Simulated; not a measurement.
# K3SiF6, r2SCAN: a self-consistent calculation at fixed positions

Program: an electronic-structure code (development build), plane waves with its own PAW datasets. The cell is disordered. It was generated, and needn't be a real material.

## Input

Lengths are in Å, energies in eV and positions fractional. Keys for the starting density, mixing and convergence are left out.

```yaml
crystal:
  lattice:
    - [5.735582, -0.919072, 0.60541]
    - [0.461252, 5.677974, 1.018946]
    - [0.155596, -0.362892, 5.290533]
  atoms:
    - { symbol: K, position: [0.598132, 0.58001, 0.298656] }
    - { symbol: K, position: [0.072453, 0.261136, 0.428444] }
    - { symbol: K, position: [0.590149, 0.120306, 0.913391] }
    - { symbol: Si, position: [0.127353, 0.757315, 0.439433] }
    - { symbol: F, position: [0.262541, 0.929615, 0.699153] }
    - { symbol: F, position: [0.788998, 0.903459, 0.492222] }
    - { symbol: F, position: [0.172267, 0.962102, 0.108224] }
    - { symbol: F, position: [0.022444, 0.015162, 0.877448] }
    - { symbol: F, position: [0.895204, 0.794213, 0.756312] }
    - { symbol: F, position: [0.662246, 0.598435, 0.793615] }
kpoints:
  mp_grid: { grid: [3, 3, 4], shift: [0.5, 0.0, 0.5] }
magnetization:
  spin_polarized: false
scf:
  occupations: { method: fermi_dirac }
  lower_state_search: "off"
hamiltonian:
  pseudopotentials: { kind: paw }
  xc: r2scan
basis:
  ecutwfc: 500
```

## Result

- Free energy: -10115.8693 eV per cell, -1011.5869 eV per atom (its zero depends on the PAW datasets)
- Energy extrapolated to zero smearing: -10115.8060 eV per cell
- Valence electrons: 73
- k-points at the start of the run: 18
- Spin: not polarised

Electrons near each atom are the smooth valence density's integral over a sphere (radii in Å: K 1.40, Si 1.40, F 0.96). The spheres may overlap, only waves up to 11 Å⁻¹ are summed, and the values aren't ionic charges.

| Atom | Electrons |
|---|---|
| K 1 | 7.87 |
| K 2 | 7.93 |
| K 3 | 7.85 |
| Si 4 | 3.23 |
| F 5 | 6.75 |
| F 6 | 6.77 |
| F 7 | 6.75 |
| F 8 | 6.81 |
| F 9 | 6.78 |
| F 10 | 6.71 |

Long-wave Fourier components of the smooth valence density, as its integral over the cell times exp(-iG·r), in electrons:

| h k l | d, Å | Re | Im |
|---|---|---|---|
| 1 0 0 | 5.764 | 8.68 | 5.86 |
| 0 1 0 | 5.735 | 19.4 | 11.7 |
| 0 0 1 | 5.213 | -1.51 | 12.2 |
| 1 -1 0 | 4.227 | 21.2 | -10.8 |
| 1 0 1 | 4.193 | -10.4 | 0.96 |
| 0 1 1 | 4.112 | -0.38 | 6.90 |
| 1 1 0 | 3.921 | 6.65 | -10.3 |
| 0 1 -1 | 3.645 | 13.5 | -12.2 |
| 1 0 -1 | 3.606 | 1.28 | -4.59 |
| 1 1 1 | 3.455 | 2.85 | -0.82 |
| 1 -1 1 | 3.318 | 5.22 | -10.9 |
| 1 -1 -1 | 3.249 | -12.7 | -13.3 |
| 1 1 -1 | 2.888 | 12.2 | 0.68 |
| 2 0 0 | 2.882 | -2.41 | -15.9 |

This state isn't known to be the ground state.
